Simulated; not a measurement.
# RbS2Tm, r2SCAN with spin-orbit coupling: a self-consistent calculation at fixed positions

Program: an electronic-structure code (development build), plane waves with its own PAW datasets. The cell is a crystal's, with a point defect. It was generated, and needn't be a real material.

## Input

Lengths are in Å, energies in eV and positions fractional. Keys for the starting density, mixing and convergence are left out.

```yaml
crystal:
  lattice:
    - [2.014742, 3.435547, -0.045325]
    - [-1.975329, 3.412791, 0.016117]
    - [-2.104819, 1.098074, 7.523101]
  atoms:
    - { symbol: Rb, position: [0.495352, 0.968504, 0.518463] }
    - { symbol: S, position: [0.229076, 0.528925, 0.692898] }
    - { symbol: S, position: [0.779337, 0.43681, 0.30291] }
    - { symbol: Tm, position: [0.997902, 0.992924, 0.001397], spin: 2, spin_axis: [0.34897, -0.321, 0.88044] }
kpoints:
  mp_grid: { grid: [5, 6, 3], shift: [0.0, 0.5, 0.5] }
magnetization:
  noncollinear: true
  spin_orbit: true
scf:
  occupations: { method: fermi_dirac }
hamiltonian:
  pseudopotentials: { kind: paw_fr }
  xc: r2scan
basis:
  ecutwfc: 500
```

## Result

- Free energy: -17987.2675 eV per cell, -4496.8169 eV per atom (its zero depends on the PAW datasets)
- Energy extrapolated to zero smearing: -17987.2030 eV per cell
- Valence electrons: 44
- k-points at the start of the run: 90
- Spin: spinor wavefunctions
- Total spin moment of the cell: about (0.6, -0.5, 1.4) μB

Electrons near each atom are the smooth valence density's integral over a sphere (radii in Å: Rb 1.40, S 1.32, Tm 1.40). The spheres may overlap, only waves up to 11 Å⁻¹ are summed, and the values aren't ionic charges. The spin moments are the program's own, under a smooth weight round each atom that overlaps its neighbours', so an atom can show some of a neighbour's spin and they needn't add up to the total.

| Atom | Electrons | Spin moment (x, y, z), μB |
|---|---|---|
| Rb 1 | 7.79 | 0.00, 0.00, 0.00 |
| S 2 | 5.32 | 0.00, 0.00, 0.01 |
| S 3 | 5.23 | 0.00, 0.00, 0.01 |
| Tm 4 | 20.45 | 0.52, -0.48, 1.31 |

Long-wave Fourier components of the smooth valence density, as the integral over the cell of the density times exp(-iG·r), in electrons:

| h k l | d, Å | Re | Im |
|---|---|---|---|
| 0 0 1 | 7.494 | 9.69 | 0.66 |
| 0 0 2 | 3.747 | 16.7 | -1.69 |
| 1 0 0 | 3.407 | 12.8 | 0.04 |
| 0 1 1 | 3.402 | 12.2 | 0.22 |
| 1 1 0 | 3.389 | 12.7 | -0.04 |
| 1 0 -1 | 3.339 | 15.1 | 1.30 |
| 1 1 1 | 3.268 | 15.0 | 0.75 |
| 0 1 0 | 3.260 | 15.1 | 1.01 |
| 0 1 2 | 2.957 | 24.4 | 0.95 |
| 1 1 -1 | 2.935 | 23.9 | 2.67 |
| 1 0 1 | 2.909 | 23.9 | -0.32 |
| 1 0 -2 | 2.786 | 13.6 | -0.61 |
| 1 1 2 | 2.713 | 13.3 | 0.83 |
| 0 1 -1 | 2.698 | 13.7 | -0.09 |

A later search on this cell and these settings reached a state 1.6 meV per atom lower, so the state above isn't the ground state. An open f shell has many self-consistent states, and a run often ends in a higher one.
